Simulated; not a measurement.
# Nd2Sn2Au2, PBE: a self-consistent calculation at fixed positions

Program: an electronic-structure code (development build), plane waves with its own PAW datasets. The cell is a known structure type with other elements put in, then strained and with its atoms displaced. It was generated, and needn't be a real material.

## Input

Lengths are in Å, energies in eV and positions fractional. Keys for the starting density, mixing and convergence are left out.

```yaml
crystal:
  lattice:
    - [2.319604, 4.026635, -0.033123]
    - [-2.320038, 4.026886, 0.004477]
    - [-0.061375, -0.026996, 7.588822]
  atoms:
    - { symbol: Nd, position: [0.996667, 0.997878, 0.019237] }
    - { symbol: Nd, position: [0.993348, 0.994777, 0.521811] }
    - { symbol: Sn, position: [0.664075, 0.659201, 0.803549] }
    - { symbol: Sn, position: [0.31665, 0.307296, 0.291435] }
    - { symbol: Au, position: [0.68237, 0.645517, 0.196961] }
    - { symbol: Au, position: [0.336552, 0.345232, 0.715366] }
kpoints:
  mp_grid: { grid: [5, 5, 3], shift: [0.0, 0.5, 0.0] }
magnetization:
  spin_polarized: false
scf:
  occupations: { method: fermi_dirac, width: 0.0609 }
  lower_state_search: "off"
hamiltonian:
  pseudopotentials: { kind: paw }
  xc: pbe
basis:
  ecutwfc: 420
```

## Result

- Free energy: -53009.7955 eV per cell, -8834.9659 eV per atom (its zero depends on the PAW datasets)
- Energy extrapolated to zero smearing: -53009.5047 eV per cell
- Valence electrons: 94
- k-points at the start of the run: 38
- Spin: not polarised

Electrons near each atom are the smooth valence density's integral over a sphere (radii in Å: Nd 1.40, Sn 1.40, Au 1.40). The spheres may overlap, only waves up to 11 Å⁻¹ are summed, and the values aren't ionic charges.

| Atom | Electrons |
|---|---|
| Nd 1 | 11.60 |
| Nd 2 | 11.55 |
| Sn 3 | 12.45 |
| Sn 4 | 12.43 |
| Au 5 | 18.00 |
| Au 6 | 17.97 |

Long-wave Fourier components of the smooth valence density, as its integral over the cell times exp(-iG·r), in electrons:

| h k l | d, Å | Re | Im |
|---|---|---|---|
| 0 0 1 | 7.588 | 2.90 | 0.46 |
| 1 1 0 | 4.027 | -6.79 | -0.60 |
| 0 1 0 | 4.020 | -8.25 | -1.06 |
| 1 0 0 | 4.020 | -5.03 | 0.77 |
| 0 0 2 | 3.794 | -23.3 | -7.84 |
| 1 0 -1 | 3.578 | -7.75 | 13.5 |
| 0 1 1 | 3.568 | 3.06 | 9.49 |
| 1 1 -1 | 3.567 | 8.40 | -14.4 |
| 1 1 1 | 3.546 | -9.30 | -8.11 |
| 0 1 -1 | 3.537 | -6.70 | 11.6 |
| 1 0 1 | 3.526 | 5.94 | 8.83 |
| 1 0 -2 | 2.784 | 24.1 | 3.81 |
| 0 1 2 | 2.774 | 28.8 | 2.55 |
| 1 1 -2 | 2.771 | 26.7 | 2.65 |

This state isn't known to be the ground state.
